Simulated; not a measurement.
# Cs2PdC2, a composed functional: a self-consistent calculation at fixed positions

Program: an electronic-structure code (development build), plane waves with its own PAW datasets. The cell matches entry 1526416 of the Crystallography Open Database, at 1.011 times its volume per atom.

## Input

Lengths are in Å, energies in eV and positions fractional. Keys for the starting density, mixing and convergence are left out.

```yaml
crystal:
  lattice:
    - [2.822345, 4.888444, 0.0]
    - [-2.822345, 4.888444, 0.0]
    - [0.0, 0.0, 5.317467]
  atoms:
    - { symbol: Cs, position: [0.3333, 0.3334, 0.2736] }
    - { symbol: Cs, position: [0.6667, 0.6666, 0.7264] }
    - { symbol: Pd, position: [0.0, 0.0, 0.0] }
    - { symbol: C, position: [0.0, 0.0, 0.3811] }
    - { symbol: C, position: [0.0, 0.0, 0.6189] }
kpoints:
  mp_grid: { grid: [4, 4, 4], shift: [0.0, 0.0, 0.0] }
magnetization:
  spin_polarized: false
scf:
  occupations: { method: fermi_dirac, width: 0.0149 }
  lower_state_search: "off"
hamiltonian:
  pseudopotentials: { kind: paw }
  xc: { exchange: r2scan, correlation: pbesol }
basis:
  ecutwfc: 500
```

## Result

- Free energy: -18891.3382 eV per cell, -3778.2676 eV per atom (its zero depends on the PAW datasets)
- Energy extrapolated to zero smearing: -18891.3382 eV per cell
- Valence electrons: 44
- k-points at the start of the run: 24
- Spin: not polarised

Electrons near each atom are the smooth valence density's integral over a sphere (radii in Å: Cs 1.40, Pd 1.40, C 1.06). The spheres may overlap, only waves up to 11 Å⁻¹ are summed, and the values aren't ionic charges.

| Atom | Electrons |
|---|---|
| Cs 1 | 6.70 |
| Cs 2 | 6.70 |
| Pd 3 | 17.55 |
| C 4 | 4.28 |
| C 5 | 4.28 |

Long-wave Fourier components of the smooth valence density, as its integral over the cell times exp(-iG·r), in electrons:

| h k l | d, Å | Re | Im |
|---|---|---|---|
| 0 0 1 | 5.317 | 8.77 | 0.00 |
| 0 1 0 | 4.888 | 16.4 | 0.00 |
| 1 0 0 | 4.888 | 16.4 | 0.00 |
| 1 1 0 | 4.888 | 16.4 | 0.00 |
| 0 1 1 | 3.599 | 2.72 | 0.00 |
| 0 1 -1 | 3.599 | 16.8 | 0.00 |
| 1 0 1 | 3.599 | 2.72 | 0.00 |
| 1 0 -1 | 3.599 | 16.8 | 0.00 |
| 1 1 1 | 3.599 | 16.8 | 0.00 |
| 1 1 -1 | 3.599 | 2.72 | 0.00 |
| 1 2 0 | 2.822 | 20.5 | 0.00 |
| 1 -1 0 | 2.822 | 20.5 | 0.00 |
| 2 1 0 | 2.822 | 20.5 | 0.00 |
| 0 0 2 | 2.659 | 6.68 | 0.00 |

This state isn't known to be the ground state.
